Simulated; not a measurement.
# Ni2Hg2, PBE: a self-consistent calculation at fixed positions

Program: an electronic-structure code (development build), plane waves with its own PAW datasets. The cell is strained, with displaced atoms. It was generated, and needn't be a real material.

## Input

Lengths are in Å, energies in eV and positions fractional. Keys for the starting density, mixing and convergence are left out.

```yaml
crystal:
  lattice:
    - [4.227419, 0.002137, 0.007618]
    - [0.002137, 4.228629, -0.000423]
    - [0.005668, -0.000315, 3.130043]
  atoms:
    - { symbol: Ni, position: [0.986299, 0.538732, 0.428152] }
    - { symbol: Ni, position: [0.466867, 0.008058, 0.469055] }
    - { symbol: Hg, position: [0.025635, 0.004031, 0.963111] }
    - { symbol: Hg, position: [0.538589, 0.469295, 0.009444] }
kpoints:
  mp_grid: { grid: [4, 4, 6], shift: [0.0, 0.5, 0.5] }
magnetization:
  spin_polarized: false
scf:
  occupations: { method: cold, width: 0.1484 }
  lower_state_search: "off"
hamiltonian:
  pseudopotentials: { kind: paw }
  xc: pbe
basis:
  ecutwfc: 420
```

## Result

- Free energy: -39304.2987 eV per cell, -9826.0747 eV per atom (its zero depends on the PAW datasets)
- Energy extrapolated to zero smearing: -39304.2951 eV per cell
- Valence electrons: 76
- k-points at the start of the run: 48
- Spin: not polarised

Electrons near each atom are the smooth valence density's integral over a sphere (radii in Å: Ni 1.38, Hg 1.40). The spheres may overlap, only waves up to 11 Å⁻¹ are summed, and the values aren't ionic charges.

| Atom | Electrons |
|---|---|
| Ni 1 | 17.92 |
| Ni 2 | 17.91 |
| Hg 3 | 18.97 |
| Hg 4 | 18.97 |

Long-wave Fourier components of the smooth valence density, as its integral over the cell times exp(-iG·r), in electrons:

| h k l | d, Å | Re | Im |
|---|---|---|---|
| 0 1 0 | 4.229 | 0.72 | -0.41 |
| 1 0 0 | 4.227 | 0.53 | -0.64 |
| 0 0 1 | 3.130 | -0.73 | -6.59 |
| 1 1 0 | 2.991 | -2.26 | -2.94 |
| 1 -1 0 | 2.988 | -2.46 | -14.9 |
| 1 0 1 | 2.520 | 1.21 | 2.39 |
| 0 1 -1 | 2.516 | -2.52 | -10.2 |
| 0 1 1 | 2.516 | -0.27 | 1.56 |
| 1 0 -1 | 2.511 | 0.19 | 2.49 |
| 1 1 1 | 2.165 | 38.5 | 6.55 |
| 1 -1 1 | 2.164 | 34.3 | 9.48 |
| 1 1 -1 | 2.160 | 36.9 | -10.2 |
| 1 -1 -1 | 2.159 | 38.3 | -6.92 |
| 0 2 0 | 2.114 | 36.8 | -3.52 |

This state isn't known to be the ground state.
